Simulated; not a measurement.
# Ga2B2O6Cl2Au2Sb2, a composed functional: a self-consistent calculation at fixed positions

Program: an electronic-structure code (development build), plane waves with its own PAW datasets. The cell is a stack of two films. It was generated, and needn't be a real material.

## Input

Lengths are in Å, energies in eV and positions fractional. Keys for the starting density, mixing and convergence are left out.

```yaml
crystal:
  lattice:
    - [4.619968, -0.00032, 0.000735]
    - [2.310259, -4.000063, -0.000137]
    - [0.002145, 0.001698, 13.472148]
  atoms:
    - { symbol: Ga, position: [0.12791, 0.688048, 0.030423] }
    - { symbol: Ga, position: [0.482964, 0.006877, 0.209732] }
    - { symbol: B, position: [0.150185, 0.699058, 0.281564] }
    - { symbol: B, position: [0.807353, 0.363231, 0.127099] }
    - { symbol: O, position: [0.850527, 0.008843, 0.282552] }
    - { symbol: O, position: [0.457245, 0.689203, 0.292089] }
    - { symbol: O, position: [0.162976, 0.359517, 0.284301] }
    - { symbol: O, position: [0.123602, 0.042356, 0.122316] }
    - { symbol: O, position: [0.537466, 0.34098, 0.119178] }
    - { symbol: O, position: [0.837991, 0.654148, 0.111561] }
    - { symbol: Cl, position: [0.538765, 0.564559, 0.594882] }
    - { symbol: Cl, position: [0.841231, 0.896105, 0.891991] }
    - { symbol: Au, position: [0.237114, 0.205037, 0.516534] }
    - { symbol: Au, position: [0.555285, 0.559341, 0.82521] }
    - { symbol: Sb, position: [0.871958, 0.884192, 0.4363] }
    - { symbol: Sb, position: [0.208371, 0.219704, 0.732287] }
kpoints:
  mp_grid: { grid: [5, 5, 2], shift: [0.0, 0.0, 0.0] }
magnetization:
  spin_polarized: false
scf:
  occupations: { method: fermi_dirac }
  lower_state_search: "off"
hamiltonian:
  pseudopotentials: { kind: paw }
  xc: { exchange: { rpw86: 0.89, pbe: 0.11 }, correlation: lyp }
basis:
  ecutwfc: 420
```

## Result

- Free energy: -53029.6781 eV per cell, -3314.3549 eV per atom (its zero depends on the PAW datasets)
- Energy extrapolated to zero smearing: -53029.5905 eV per cell
- Valence electrons: 150
- k-points at the start of the run: 26
- Spin: not polarised

Electrons near each atom are the smooth valence density's integral over a sphere (radii in Å: Ga 1.40, B 1.15, O 0.95, Cl 1.28, Au 1.40, Sb 1.40). The spheres may overlap, only waves up to 11 Å⁻¹ are summed, and the values aren't ionic charges.

| Atom | Electrons |
|---|---|
| Ga 1 | 12.49 |
| Ga 2 | 13.00 |
| B 3 | 4.65 |
| B 4 | 5.03 |
| O 5 | 5.88 |
| O 6 | 5.86 |
| O 7 | 5.78 |
| O 8 | 5.86 |
| O 9 | 5.96 |
| O 10 | 5.93 |
| Cl 11 | 6.20 |
| Cl 12 | 6.27 |
| Au 13 | 17.78 |
| Au 14 | 17.75 |
| Sb 15 | 12.97 |
| Sb 16 | 12.93 |

Long-wave Fourier components of the smooth valence density, as its integral over the cell times exp(-iG·r), in electrons:

| h k l | d, Å | Re | Im |
|---|---|---|---|
| 0 0 1 | 13.472 | 0.85 | -13.6 |
| 0 0 2 | 6.736 | -9.00 | -3.90 |
| 0 0 3 | 4.491 | -29.0 | -7.50 |
| 1 1 0 | 4.001 | -10.2 | 1.17 |
| 1 0 0 | 4.000 | -3.66 | -15.0 |
| 0 1 0 | 4.000 | 3.77 | 1.11 |
| 1 1 1 | 3.836 | 34.3 | 10.2 |
| 1 0 1 | 3.835 | 1.33 | 1.03 |
| 1 1 -1 | 3.835 | 0.04 | -1.06 |
| 0 1 -1 | 3.835 | -21.3 | 37.4 |
| 1 0 -1 | 3.835 | -6.81 | 15.6 |
| 0 1 1 | 3.834 | -4.89 | -1.93 |
| 1 0 2 | 3.440 | 8.07 | -1.90 |
| 1 1 2 | 3.440 | -5.80 | 30.1 |

This state isn't known to be the ground state.
